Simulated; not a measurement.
# Sr2Rh4, a composed functional: a self-consistent calculation at fixed positions

Program: an electronic-structure code (development build), plane waves with its own PAW datasets. The cell is a known structure type with other elements put in, at an estimated volume. It was generated, and needn't be a real material.

## Input

Lengths are in Å, energies in eV and positions fractional. Keys for the starting density, mixing and convergence are left out.

```yaml
crystal:
  lattice:
    - [0.0, 3.85219235, 3.85219235]
    - [3.85219235, 0.0, 3.85219235]
    - [3.85219235, 3.85219235, 0.0]
  atoms:
    - { symbol: Sr, position: [0.0, 0.0, 0.0] }
    - { symbol: Sr, position: [0.25, 0.25, 0.25] }
    - { symbol: Rh, position: [0.625, 0.625, 0.625] }
    - { symbol: Rh, position: [0.125, 0.625, 0.625] }
    - { symbol: Rh, position: [0.625, 0.625, 0.125] }
    - { symbol: Rh, position: [0.625, 0.125, 0.625] }
kpoints:
  mp_grid: { grid: [4, 4, 4], shift: [0.0, 0.0, 0.0] }
magnetization:
  spin_polarized: false
scf:
  occupations: { method: fermi_dirac, width: 0.0582 }
  lower_state_search: "off"
hamiltonian:
  pseudopotentials: { kind: paw }
  xc: { exchange: r2scan, correlation: pbe }
basis:
  ecutwfc: 500
```

## Result

- Free energy: -32769.6053 eV per cell, -5461.6009 eV per atom (its zero depends on the PAW datasets)
- Energy extrapolated to zero smearing: -32769.5707 eV per cell
- Valence electrons: 88
- k-points at the start of the run: 8
- Spin: not polarised

Electrons near each atom are the smooth valence density's integral over a sphere (radii in Å: Sr 1.40, Rh 1.40). The spheres may overlap, only waves up to 11 Å⁻¹ are summed, and the values aren't ionic charges.

| Atom | Electrons |
|---|---|
| Sr 1 | 8.20 |
| Sr 2 | 8.20 |
| Rh 3 | 16.30 |
| Rh 4 | 16.30 |
| Rh 5 | 16.30 |
| Rh 6 | 16.30 |

Long-wave Fourier components of the smooth valence density, as its integral over the cell times exp(-iG·r), in electrons:

| h k l | d, Å | Re | Im |
|---|---|---|---|
| 0 1 0 | 4.448 | -12.6 | 12.6 |
| 1 0 0 | 4.448 | -12.6 | 12.6 |
| 1 1 1 | 4.448 | -12.6 | -12.6 |
| 0 0 1 | 4.448 | -12.6 | 12.6 |
| 0 1 -1 | 2.724 | 7.98 | 0.00 |
| 1 0 -1 | 2.724 | 7.98 | 0.00 |
| 1 1 2 | 2.724 | 7.98 | 0.00 |
| 1 2 1 | 2.724 | 7.98 | 0.00 |
| 1 -1 0 | 2.724 | 7.98 | 0.00 |
| 2 1 1 | 2.724 | 7.98 | 0.00 |
| 0 2 1 | 2.323 | 14.9 | 14.9 |
| 1 2 2 | 2.323 | 14.9 | -14.9 |
| 2 0 1 | 2.323 | 14.9 | 14.9 |
| 2 1 2 | 2.323 | 14.9 | -14.9 |

This state isn't known to be the ground state.
